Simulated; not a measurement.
# Ir3Ti, a composed functional: a self-consistent calculation at fixed positions

Program: an electronic-structure code (development build), plane waves with its own PAW datasets. The cell matches entry 1538979 of the Crystallography Open Database, at 0.988 times its volume per atom.

## Input

Lengths are in Å, energies in eV and positions fractional. Keys for the starting density, mixing and convergence are left out.

```yaml
crystal:
  lattice:
    - [3.843068, 0.0, 0.0]
    - [0.0, 3.843068, 0.0]
    - [0.0, 0.0, 3.843068]
  atoms:
    - { symbol: Ir, position: [0.0, 0.5, 0.5], spin: 1.0 }
    - { symbol: Ir, position: [0.5, 0.0, 0.5], spin: 1.0 }
    - { symbol: Ir, position: [0.5, 0.5, 0.0], spin: 1.0 }
    - { symbol: Ti, position: [0.0, 0.0, 0.0], spin: 1.0 }
kpoints:
  mp_grid: { grid: [3, 3, 3], shift: [0, 0, 0] }
magnetization:
  spin_polarized: true
scf:
  occupations: { method: fermi_dirac }
hamiltonian:
  pseudopotentials: { kind: paw }
  xc:
    exchange: pbe
    correlation: pbe
    exx: { coeff: 0.299, omega: 0.333 }
basis:
  ecutwfc: 420
```

## Result

The hybrid ran on the mesh above. Its free energy and density were then corrected to a 5×5×5 mesh, by adding the change that a PBE run showed between the two meshes.

- Free energy: -38314.3902 eV per cell, -9578.5975 eV per atom (its zero depends on the PAW datasets)
- Valence electrons: 63
- k-points at the start of the run: 4
- Spin: collinear, with every site's spin moment under 0.01 μB

Electrons near each atom are the smooth valence density's integral over a sphere (radii in Å: Ir 1.40, Ti 1.40). The spheres may overlap, only waves up to 11 Å⁻¹ are summed, and the values aren't ionic charges.

| Atom | Electrons |
|---|---|
| Ir 1 | 16.25 |
| Ir 2 | 16.25 |
| Ir 3 | 16.25 |
| Ti 4 | 11.19 |

Long-wave Fourier components of the smooth valence density, as its integral over the cell times exp(-iG·r), in electrons:

| h k l | d, Å | Re | Im |
|---|---|---|---|
| 0 0 1 | 3.843 | -3.53 | 0.00 |
| 0 1 0 | 3.843 | -3.53 | 0.00 |
| 1 0 0 | 3.843 | -3.53 | 0.00 |
| 0 1 1 | 2.717 | -2.34 | 0.00 |
| 0 1 -1 | 2.717 | -2.34 | 0.00 |
| 1 0 1 | 2.717 | -2.34 | 0.00 |
| 1 0 -1 | 2.717 | -2.34 | 0.00 |
| 1 1 0 | 2.717 | -2.34 | 0.00 |
| 1 -1 0 | 2.717 | -2.34 | 0.00 |
| 1 1 1 | 2.219 | 25.5 | 0.00 |
| 1 1 -1 | 2.219 | 25.5 | 0.00 |
| 1 -1 1 | 2.219 | 25.5 | 0.00 |
| 1 -1 -1 | 2.219 | 25.5 | 0.00 |
| 0 0 2 | 1.921 | 20.1 | 0.00 |

This state isn't known to be the ground state.
